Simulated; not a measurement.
# Br2Sc2, PBE: a self-consistent calculation at fixed positions

Program: an electronic-structure code (development build), plane waves with its own PAW datasets. The cell is a known structure type with other elements put in, then strained and with its atoms displaced. It was generated, and needn't be a real material.

## Input

Lengths are in Å, energies in eV and positions fractional. Keys for the starting density, mixing and convergence are left out.

```yaml
crystal:
  lattice:
    - [3.588772, 0.001387, -1.2e-05]
    - [-1.793185, 3.109782, -0.00087]
    - [-1.794016, 1.03354, 9.202563]
  atoms:
    - { symbol: Br, position: [0.410079, 0.606363, 0.178914] }
    - { symbol: Br, position: [0.611042, 0.369796, 0.834678] }
    - { symbol: Sc, position: [0.232202, 0.767854, 0.652927] }
    - { symbol: Sc, position: [0.777964, 0.226229, 0.357169] }
kpoints:
  mp_grid: { grid: [6, 6, 2], shift: [0.5, 0.5, 0.5] }
magnetization:
  spin_polarized: false
scf:
  occupations: { method: fermi_dirac }
  lower_state_search: "off"
hamiltonian:
  pseudopotentials: { kind: paw }
  xc: pbe
basis:
  ecutwfc: 420
```

## Result

- Free energy: -9842.3216 eV per cell, -2460.5804 eV per atom (its zero depends on the PAW datasets)
- Energy extrapolated to zero smearing: -9842.2315 eV per cell
- Valence electrons: 36
- k-points at the start of the run: 36
- Spin: not polarised

Electrons near each atom are the smooth valence density's integral over a sphere (radii in Å: Br 1.40, Sc 1.40). The spheres may overlap, only waves up to 11 Å⁻¹ are summed, and the values aren't ionic charges.

| Atom | Electrons |
|---|---|
| Br 1 | 6.20 |
| Br 2 | 6.19 |
| Sc 3 | 9.47 |
| Sc 4 | 9.50 |

Long-wave Fourier components of the smooth valence density, as its integral over the cell times exp(-iG·r), in electrons:

| h k l | d, Å | Re | Im |
|---|---|---|---|
| 0 0 1 | 9.203 | -6.27 | 0.14 |
| 0 0 2 | 4.601 | -9.85 | 0.75 |
| 0 1 0 | 3.091 | -2.74 | -0.31 |
| 1 0 0 | 3.090 | -3.01 | 0.27 |
| 1 -1 -1 | 3.088 | 0.00 | 0.37 |
| 0 0 3 | 3.068 | 5.99 | -0.37 |
| 0 1 1 | 3.034 | -9.59 | 0.20 |
| 1 0 -1 | 3.034 | -10.3 | -0.02 |
| 1 -1 0 | 3.032 | -11.0 | 0.45 |
| 0 1 -1 | 2.836 | 3.75 | -0.14 |
| 1 0 1 | 2.835 | 3.86 | -0.04 |
| 1 -1 -2 | 2.833 | 1.65 | 0.36 |
| 1 0 -2 | 2.710 | 14.8 | 0.41 |
| 0 1 2 | 2.709 | 15.0 | -0.51 |

This state isn't known to be the ground state.
